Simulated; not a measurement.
# NH2, HSE06: a self-consistent calculation at fixed positions

Program: an electronic-structure code (development build), plane waves with its own PAW datasets. The system is an isolated atom, molecule or cluster in a periodic box.

## Input

Lengths are in Å, energies in eV and positions fractional. Keys for the starting density, mixing and convergence are left out.

```yaml
crystal:
  lattice:
    - [9.461906, 0.0, 0.0]
    - [0.0, 10.274467, 0.0]
    - [0.0, 0.0, 9.761961]
  atoms:
    - { symbol: "N", position: [0.471707663, 0.505057885, 0.456010996], spin: 1.0 }
    - { symbol: H, position: [0.544058729, 0.442782035, 0.473119022] }
    - { symbol: H, position: [0.455941271, 0.557217965, 0.543989004] }
kpoints:
  mp_grid: { grid: [1, 1, 1], shift: [0, 0, 0] }
magnetization:
  spin_polarized: true
scf:
  occupations: { method: gaussian, width: 0.1975 }
hamiltonian:
  pseudopotentials: { kind: paw }
  xc: hse06
basis:
  ecutwfc: 420
```

## Result

- Free energy: -414.0233 eV per cell, -138.0078 eV per atom (its zero depends on the PAW datasets)
- Valence electrons: 7
- k-points at the start of the run: 1
- Spin: collinear
- Total spin moment of the cell: about 1.0 μB

Electrons near each atom are the smooth valence density's integral over a sphere (radii in Å: N 1.02, H 0.66). The spheres may overlap, only waves up to 11 Å⁻¹ are summed, and the values aren't ionic charges. The spin moments are the program's own, from other spheres that don't overlap.

| Atom | Electrons | Spin moment, μB |
|---|---|---|
| N 1 | 5.05 | 0.20 |
| H 2 | 1.10 | 0.00 |
| H 3 | 0.96 | -0.01 |

Long-wave Fourier components of the smooth valence density, as its integral over the cell times exp(-iG·r), in electrons:

| h k l | d, Å | Re | Im |
|---|---|---|---|
| 0 1 0 | 10.274 | -6.64 | 0.18 |
| 0 0 1 | 9.762 | -6.43 | -1.38 |
| 1 0 0 | 9.462 | -6.54 | -0.95 |
| 0 1 1 | 7.077 | 6.05 | 1.17 |
| 0 1 -1 | 7.077 | 6.15 | -1.48 |
| 1 1 0 | 6.960 | 6.37 | 0.74 |
| 1 -1 0 | 6.960 | 6.04 | 1.07 |
| 1 0 1 | 6.794 | 5.81 | 2.14 |
| 1 0 -1 | 6.794 | 6.21 | -0.43 |
| 1 1 1 | 5.667 | -5.62 | -1.92 |
| 1 1 -1 | 5.667 | -6.11 | 0.57 |
| 1 -1 1 | 5.667 | -5.41 | -2.20 |
| 1 -1 -1 | 5.667 | -5.70 | 0.27 |
| 0 2 0 | 5.137 | 5.68 | -0.31 |

This state isn't known to be the ground state.
